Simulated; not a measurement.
# Rb4Se6Ge2, revPBE: a self-consistent calculation at fixed positions

Program: an electronic-structure code (development build), plane waves with its own PAW datasets. The cell is a slab in vacuum. It was generated, and needn't be a real material.

## Input

Lengths are in Å, energies in eV and positions fractional. Keys for the starting density, mixing and convergence are left out.

```yaml
crystal:
  lattice:
    - [7.997177, 0.0, 0.0]
    - [3.317281, -6.462535, 0.0]
    - [0.0, 0.0, 17.739225]
  atoms:
    - { symbol: Rb, position: [0.318283, 0.872043, 0.339088] }
    - { symbol: Rb, position: [0.537642, 0.779168, 0.048318] }
    - { symbol: Se, position: [0.740088, 0.684364, 0.237112] }
    - { symbol: Se, position: [0.142618, 0.987886, 0.155648] }
    - { symbol: Ge, position: [0.921154, 0.599288, 0.346014] }
    - { symbol: Ge, position: [0.931489, 0.098057, 0.04389] }
    - { symbol: Se, position: [0.865896, 0.902649, 0.431786] }
    - { symbol: Se, position: [0.837714, 0.358798, 0.425725] }
    - { symbol: Rb, position: [0.723832, 0.180242, 0.268378] }
    - { symbol: Rb, position: [0.132931, 0.476628, 0.130766] }
    - { symbol: Se, position: [0.25811, 0.432225, 0.325436] }
    - { symbol: Se, position: [0.604763, 0.250957, 0.058873] }
kpoints:
  mp_grid: { grid: [3, 3, 1], shift: [0.5, 0.0, 0.0] }
magnetization:
  spin_polarized: false
scf:
  occupations: { method: fermi_dirac }
  lower_state_search: "off"
hamiltonian:
  pseudopotentials: { kind: paw }
  xc: revpbe
basis:
  ecutwfc: 420
```

## Result

- Free energy: -54534.6785 eV per cell, -4544.5565 eV per atom (its zero depends on the PAW datasets)
- Energy extrapolated to zero smearing: -54534.5209 eV per cell
- Valence electrons: 160
- k-points at the start of the run: 5
- Spin: not polarised

Electrons near each atom are the smooth valence density's integral over a sphere (radii in Å: Rb 1.40, Se 1.40, Ge 1.40). The spheres may overlap, only waves up to 11 Å⁻¹ are summed, and the values aren't ionic charges.

| Atom | Electrons |
|---|---|
| Rb 1 | 7.45 |
| Rb 2 | 7.45 |
| Se 3 | 15.04 |
| Se 4 | 14.96 |
| Ge 5 | 12.92 |
| Ge 6 | 12.72 |
| Se 7 | 14.76 |
| Se 8 | 14.76 |
| Rb 9 | 7.47 |
| Rb 10 | 7.46 |
| Se 11 | 14.94 |
| Se 12 | 15.00 |

Long-wave Fourier components of the smooth valence density, as its integral over the cell times exp(-iG·r), in electrons:

| h k l | d, Å | Re | Im |
|---|---|---|---|
| 0 0 1 | 17.739 | 3.01 | -103 |
| 0 0 2 | 8.870 | 1.76 | 11.0 |
| 1 0 0 | 7.115 | 29.8 | 29.5 |
| 1 0 1 | 6.603 | -8.20 | -28.3 |
| 1 0 -1 | 6.603 | -28.0 | 10.4 |
| 1 1 0 | 6.477 | 7.36 | 3.25 |
| 0 1 0 | 6.463 | 0.45 | -4.59 |
| 1 1 1 | 6.084 | 21.0 | 0.96 |
| 1 1 -1 | 6.084 | 19.0 | -13.0 |
| 0 1 1 | 6.072 | 25.4 | -6.00 |
| 0 1 -1 | 6.072 | 14.9 | -21.8 |
| 0 0 3 | 5.913 | 25.0 | -43.6 |
| 1 0 2 | 5.550 | -8.77 | 31.6 |
| 1 0 -2 | 5.550 | 13.5 | 6.41 |

This state isn't known to be the ground state.
